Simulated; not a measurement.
# PtSb6Ca, a composed functional: a self-consistent calculation at fixed positions

Program: an electronic-structure code (development build), plane waves with its own PAW datasets. The cell is a known structure type with other elements put in, at an estimated volume. It was generated, and needn't be a real material.

## Input

Lengths are in Å, energies in eV and positions fractional. Keys for the starting density, mixing and convergence are left out.

```yaml
crystal:
  lattice:
    - [6.571039, 0.0, 0.0]
    - [-3.28552, 5.690696, 0.0]
    - [-3.28552, 1.896899, 6.178119]
  atoms:
    - { symbol: Pt, position: [0.0, 0.0, 0.0] }
    - { symbol: Sb, position: [0.245, 0.095, 0.79] }
    - { symbol: Sb, position: [0.905, 0.36, 0.79] }
    - { symbol: Sb, position: [0.64, 0.755, 0.79] }
    - { symbol: Sb, position: [0.755, 0.905, 0.21] }
    - { symbol: Sb, position: [0.095, 0.64, 0.21] }
    - { symbol: Sb, position: [0.36, 0.245, 0.21] }
    - { symbol: Ca, position: [0.5, 0.5, 0.5] }
kpoints:
  mp_grid: { grid: [2, 2, 2], shift: [0, 0, 0] }
magnetization:
  spin_polarized: false
scf:
  occupations: { method: gaussian, width: 0.2039 }
hamiltonian:
  pseudopotentials: { kind: paw }
  xc:
    exchange: hjs_pbesol
    correlation: pbesol
    exx: { coeff: 0.199, omega: 0.241 }
basis:
  ecutwfc: 420
```

## Result

The hybrid ran on the mesh above. Its free energy and density were then corrected to a 4×4×3 mesh, by adding the change that a PBEsol run showed between the two meshes.

- Free energy: -52775.6912 eV per cell, -6596.9614 eV per atom (its zero depends on the PAW datasets)
- Valence electrons: 118
- k-points at the start of the run: 4
- Spin: not polarised

Electrons near each atom are the smooth valence density's integral over a sphere (radii in Å: Pt 1.40, Sb 1.40, Ca 1.40). The spheres may overlap, only waves up to 11 Å⁻¹ are summed, and the values aren't ionic charges.

| Atom | Electrons |
|---|---|
| Pt 1 | 18.19 |
| Sb 2 | 13.18 |
| Sb 3 | 13.18 |
| Sb 4 | 13.18 |
| Sb 5 | 13.18 |
| Sb 6 | 13.18 |
| Sb 7 | 13.18 |
| Ca 8 | 8.80 |

Long-wave Fourier components of the smooth valence density, as its integral over the cell times exp(-iG·r), in electrons:

| h k l | d, Å | Re | Im |
|---|---|---|---|
| 0 0 1 | 6.178 | 26.6 | 0.00 |
| 0 1 0 | 5.440 | 12.6 | 0.00 |
| 1 0 0 | 5.440 | 12.6 | 0.00 |
| 1 -1 -1 | 5.440 | 12.6 | 0.00 |
| 0 1 1 | 4.849 | 31.2 | 0.00 |
| 1 0 -1 | 4.849 | 31.2 | 0.00 |
| 1 -1 0 | 4.849 | 31.2 | 0.00 |
| 1 0 1 | 3.593 | 13.6 | 0.00 |
| 1 -1 -2 | 3.593 | 13.6 | 0.00 |
| 0 1 -1 | 3.593 | 13.5 | 0.00 |
| 2 -1 -1 | 3.285 | -9.02 | 0.00 |
| 1 1 0 | 3.285 | -9.02 | 0.00 |
| 1 -2 -1 | 3.285 | -9.02 | 0.00 |
| 0 1 2 | 3.106 | 4.96 | 0.00 |

This state isn't known to be the ground state.
